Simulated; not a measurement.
# F6Br2, PBE: a self-consistent calculation at fixed positions

Program: an electronic-structure code (development build), plane waves with its own PAW datasets. The cell matches entry 1536698 of the Crystallography Open Database, at 1.034 times its volume per atom.

## Input

Lengths are in Å, energies in eV and positions fractional. Keys for the starting density, mixing and convergence are left out.

```yaml
crystal:
  lattice:
    - [2.686883, 3.692884, 0.0]
    - [2.686883, -3.692884, 0.0]
    - [0.0, 0.0, -6.697239]
  atoms:
    - { symbol: F, position: [0.1177, 0.8823, 0.032] }
    - { symbol: F, position: [0.8823, 0.1177, 0.532] }
    - { symbol: F, position: [0.5642, 0.4358, 0.7832] }
    - { symbol: F, position: [0.4358, 0.5642, 0.2832] }
    - { symbol: F, position: [0.2412, 0.7588, 0.6948] }
    - { symbol: F, position: [0.7588, 0.2412, 0.1948] }
    - { symbol: Br, position: [0.3415, 0.6585, 0.928] }
    - { symbol: Br, position: [0.6585, 0.3415, 0.428] }
kpoints:
  mp_grid: { grid: [4, 4, 3], shift: [0.0, 0.0, 0.5] }
magnetization:
  spin_polarized: false
scf:
  occupations: { method: fermi_dirac }
  lower_state_search: "off"
hamiltonian:
  pseudopotentials: { kind: paw }
  xc: pbe
basis:
  ecutwfc: 420
```

## Result

- Free energy: -10406.9116 eV per cell, -1300.8640 eV per atom (its zero depends on the PAW datasets)
- Energy extrapolated to zero smearing: -10406.9116 eV per cell
- Valence electrons: 56
- k-points at the start of the run: 14
- Spin: not polarised

Electrons near each atom are the smooth valence density's integral over a sphere (radii in Å: F 0.96, Br 1.40). The spheres may overlap, only waves up to 11 Å⁻¹ are summed, and the values aren't ionic charges.

| Atom | Electrons |
|---|---|
| F 1 | 6.68 |
| F 2 | 6.68 |
| F 3 | 6.66 |
| F 4 | 6.66 |
| F 5 | 6.70 |
| F 6 | 6.70 |
| Br 7 | 6.92 |
| Br 8 | 6.92 |

Long-wave Fourier components of the smooth valence density, as its integral over the cell times exp(-iG·r), in electrons:

| h k l | d, Å | Re | Im |
|---|---|---|---|
| 0 1 0 | 4.345 | -6.05 | 0.00 |
| 1 0 0 | 4.345 | -6.05 | 0.00 |
| 1 -1 0 | 3.693 | -5.16 | 0.00 |
| 0 1 1 | 3.645 | -7.30 | 7.97 |
| 0 1 -1 | 3.645 | 7.30 | 7.97 |
| 1 0 1 | 3.645 | 7.30 | -7.97 |
| 1 0 -1 | 3.645 | -7.30 | -7.97 |
| 0 0 2 | 3.349 | -4.75 | -2.18 |
| 1 -1 1 | 3.234 | 4.56 | -7.33 |
| 1 -1 -1 | 3.234 | -4.56 | -7.33 |
| 1 1 0 | 2.687 | 33.8 | 0.00 |
| 0 1 2 | 2.652 | 13.5 | -8.71 |
| 0 1 -2 | 2.652 | 13.5 | 8.71 |
| 1 0 2 | 2.652 | 13.5 | -8.71 |

This state isn't known to be the ground state.
